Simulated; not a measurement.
# K4P2S8Ni2, r2SCAN: a self-consistent calculation at fixed positions

Program: an electronic-structure code (development build), plane waves with its own PAW datasets. The cell is a known structure type with other elements put in, at an estimated volume. It was generated, and needn't be a real material.

## Input

Lengths are in Å, energies in eV and positions fractional. Keys for the starting density, mixing and convergence are left out.

```yaml
crystal:
  lattice:
    - [6.481302, 0.0, 0.0]
    - [0.0, 6.710746, 0.0]
    - [-0.44169, 0.0, 9.400831]
  atoms:
    - { symbol: K, position: [0.457, 0.25, 0.8346] }
    - { symbol: K, position: [0.543, 0.75, 0.1654] }
    - { symbol: P, position: [0.2669, 0.25, 0.2804] }
    - { symbol: P, position: [0.7331, 0.75, 0.7196] }
    - { symbol: S, position: [0.307, 0.25, 0.4939] }
    - { symbol: S, position: [0.693, 0.75, 0.5061] }
    - { symbol: S, position: [0.9061, 0.0054, 0.7622] }
    - { symbol: S, position: [0.0939, 0.5054, 0.2378] }
    - { symbol: S, position: [0.0939, 0.9946, 0.2378] }
    - { symbol: S, position: [0.9061, 0.4946, 0.7622] }
    - { symbol: Ni, position: [0.0, 0.5, 0.0] }
    - { symbol: Ni, position: [0.0, 0.0, 0.0] }
    - { symbol: K, position: [0.7959, 0.25, 0.4641] }
    - { symbol: K, position: [0.2041, 0.75, 0.5359] }
    - { symbol: S, position: [0.528, 0.25, 0.1738] }
    - { symbol: S, position: [0.472, 0.75, 0.8262] }
kpoints:
  mp_grid: { grid: [3, 3, 2], shift: [0.0, 0.0, 0.5] }
magnetization:
  spin_polarized: false
scf:
  occupations: { method: fermi_dirac, width: 0.034 }
  lower_state_search: "off"
hamiltonian:
  pseudopotentials: { kind: paw }
  xc: r2scan
basis:
  ecutwfc: 500
```

## Result

- Free energy: -26636.7982 eV per cell, -1664.7999 eV per atom (its zero depends on the PAW datasets)
- Energy extrapolated to zero smearing: -26636.7672 eV per cell
- Valence electrons: 130
- k-points at the start of the run: 6
- Spin: not polarised

Electrons near each atom are the smooth valence density's integral over a sphere (radii in Å: K 1.40, P 1.39, S 1.32, Ni 1.38). The spheres may overlap, only waves up to 11 Å⁻¹ are summed, and the values aren't ionic charges.

| Atom | Electrons |
|---|---|
| K 1 | 7.81 |
| K 2 | 7.81 |
| P 3 | 5.61 |
| P 4 | 5.61 |
| S 5 | 5.50 |
| S 6 | 5.50 |
| S 7 | 5.46 |
| S 8 | 5.46 |
| S 9 | 5.46 |
| S 10 | 5.46 |
| Ni 11 | 17.29 |
| Ni 12 | 17.29 |
| K 13 | 7.85 |
| K 14 | 7.85 |
| S 15 | 5.48 |
| S 16 | 5.48 |

Long-wave Fourier components of the smooth valence density, as its integral over the cell times exp(-iG·r), in electrons:

| h k l | d, Å | Re | Im |
|---|---|---|---|
| 0 0 1 | 9.401 | 21.0 | 0.00 |
| 1 0 0 | 6.474 | 25.5 | 0.00 |
| 0 1 1 | 5.462 | -6.03 | 0.00 |
| 0 1 -1 | 5.462 | 6.03 | 0.00 |
| 1 0 -1 | 5.453 | 31.7 | 0.00 |
| 1 0 1 | 5.219 | 12.4 | 0.00 |
| 0 0 2 | 4.700 | 18.3 | 0.00 |
| 1 1 0 | 4.659 | -2.94 | 0.00 |
| 1 -1 0 | 4.659 | 2.94 | 0.00 |
| 1 1 -1 | 4.232 | -1.21 | 0.00 |
| 1 -1 -1 | 4.232 | 1.21 | 0.00 |
| 1 1 1 | 4.120 | -7.76 | 0.00 |
| 1 -1 1 | 4.120 | 7.76 | 0.00 |
| 1 0 -2 | 3.892 | 29.1 | 0.00 |

This state isn't known to be the ground state.
